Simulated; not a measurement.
# K2ScF6Na, PBE: a self-consistent calculation at fixed positions

Program: an electronic-structure code (development build), plane waves with its own PAW datasets. The cell is strained, with displaced atoms. It was generated, and needn't be a real material.

## Input

Lengths are in Å, energies in eV and positions fractional. Keys for the starting density, mixing and convergence are left out.

```yaml
crystal:
  lattice:
    - [0.309925, 4.416312, 4.216238]
    - [4.149746, 0.209716, 4.316447]
    - [4.332166, 4.69894, 0.027297]
  atoms:
    - { symbol: K, position: [0.235287, 0.242629, 0.236022] }
    - { symbol: K, position: [0.732869, 0.763862, 0.761379] }
    - { symbol: Sc, position: [0.984532, 0.006589, 0.989006] }
    - { symbol: F, position: [0.779634, 0.196829, 0.222923] }
    - { symbol: F, position: [0.247635, 0.75745, 0.248636] }
    - { symbol: F, position: [0.196776, 0.782186, 0.758249] }
    - { symbol: F, position: [0.763694, 0.233069, 0.758864] }
    - { symbol: F, position: [0.275965, 0.197265, 0.766701] }
    - { symbol: F, position: [0.762648, 0.784532, 0.228726] }
    - { symbol: Na, position: [0.501558, 0.522788, 0.471551] }
kpoints:
  mp_grid: { grid: [4, 4, 4], shift: [0.0, 0.5, 0.0] }
magnetization:
  spin_polarized: false
scf:
  occupations: { method: fermi_dirac }
  lower_state_search: "off"
hamiltonian:
  pseudopotentials: { kind: paw }
  xc: pbe
basis:
  ecutwfc: 420
```

## Result

- Free energy: -11562.9664 eV per cell, -1156.2966 eV per atom (its zero depends on the PAW datasets)
- Energy extrapolated to zero smearing: -11562.9664 eV per cell
- Valence electrons: 80
- k-points at the start of the run: 32
- Spin: not polarised

Electrons near each atom are the smooth valence density's integral over a sphere (radii in Å: K 1.40, Sc 1.40, F 0.96, Na 1.40). The spheres may overlap, only waves up to 11 Å⁻¹ are summed, and the values aren't ionic charges.

| Atom | Electrons |
|---|---|
| K 1 | 7.80 |
| K 2 | 7.82 |
| Sc 3 | 11.00 |
| F 4 | 6.81 |
| F 5 | 6.70 |
| F 6 | 6.77 |
| F 7 | 6.72 |
| F 8 | 6.72 |
| F 9 | 6.76 |
| Na 10 | 8.49 |

Long-wave Fourier components of the smooth valence density, as its integral over the cell times exp(-iG·r), in electrons:

| h k l | d, Å | Re | Im |
|---|---|---|---|
| 1 1 1 | 5.124 | 1.80 | 0.86 |
| 0 0 1 | 5.069 | 5.35 | -0.66 |
| 0 1 0 | 4.796 | 9.57 | 1.25 |
| 1 0 0 | 4.644 | 3.82 | 1.04 |
| 1 0 1 | 4.429 | 14.6 | 2.28 |
| 1 1 0 | 4.251 | 15.3 | 0.78 |
| 0 1 1 | 4.065 | 16.0 | 0.14 |
| 1 1 2 | 3.184 | 12.7 | 1.01 |
| 0 1 -1 | 3.097 | 12.7 | -4.15 |
| 2 1 1 | 3.037 | 11.4 | 9.06 |
| 1 2 1 | 2.986 | 13.6 | -2.37 |
| 1 0 -1 | 2.892 | 12.3 | 1.02 |
| 1 -1 0 | 2.836 | 12.1 | 1.65 |
| 1 0 2 | 2.738 | -0.41 | -1.20 |

This state isn't known to be the ground state.
